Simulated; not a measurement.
# C2Be2, r2SCAN: a self-consistent calculation at fixed positions

Program: an electronic-structure code (development build), plane waves with its own PAW datasets. The cell is a known structure type with other elements put in, then strained and with its atoms displaced. It was generated, and needn't be a real material.

## Input

Lengths are in Å, energies in eV and positions fractional. Keys for the starting density, mixing and convergence are left out.

```yaml
crystal:
  lattice:
    - [2.907892, -0.009377, 0.042058]
    - [1.466679, -3.941616, 0.008944]
    - [-0.042136, -0.008916, -2.977793]
  atoms:
    - { symbol: C, position: [0.079802, 0.786455, 0.7458] }
    - { symbol: C, position: [0.840386, 0.23924, 0.26022] }
    - { symbol: Be, position: [0.355479, 0.295891, 0.68862] }
    - { symbol: Be, position: [0.626258, 0.688316, 0.234612] }
kpoints:
  mp_grid: { grid: [7, 5, 6], shift: [0.0, 0.5, 0.5] }
magnetization:
  spin_polarized: false
scf:
  occupations: { method: fermi_dirac }
  lower_state_search: "off"
hamiltonian:
  pseudopotentials: { kind: paw }
  xc: r2scan
basis:
  ecutwfc: 500
```

## Result

- Free energy: -684.0032 eV per cell, -171.0008 eV per atom (its zero depends on the PAW datasets)
- Energy extrapolated to zero smearing: -683.9759 eV per cell
- Valence electrons: 12
- k-points at the start of the run: 105
- Spin: not polarised

Electrons near each atom are the smooth valence density's integral over a sphere (radii in Å: C 1.06, Be 1.31). The spheres may overlap, only waves up to 11 Å⁻¹ are summed, and the values aren't ionic charges.

| Atom | Electrons |
|---|---|
| C 1 | 3.49 |
| C 2 | 3.61 |
| Be 3 | 2.24 |
| Be 4 | 2.28 |

Long-wave Fourier components of the smooth valence density, as its integral over the cell times exp(-iG·r), in electrons:

| h k l | d, Å | Re | Im |
|---|---|---|---|
| 0 1 0 | 3.937 | 0.15 | -0.13 |
| 0 0 1 | 2.977 | -0.39 | -0.08 |
| 1 1 0 | 2.733 | 2.84 | 0.49 |
| 1 0 0 | 2.721 | 2.37 | 0.76 |
| 0 1 1 | 2.382 | -3.00 | 0.53 |
| 0 1 -1 | 2.367 | 3.04 | -0.11 |
| 1 1 -1 | 2.038 | 1.47 | 0.22 |
| 1 0 -1 | 2.038 | -1.67 | -0.42 |
| 1 1 1 | 1.989 | -1.44 | -0.27 |
| 1 0 1 | 1.980 | 1.42 | 0.32 |
| 0 2 0 | 1.968 | -2.18 | 0.36 |
| 1 2 0 | 1.954 | -1.09 | -0.09 |
| 1 -1 0 | 1.942 | -1.20 | -0.45 |
| 0 2 1 | 1.647 | -0.10 | 0.05 |

This state isn't known to be the ground state.
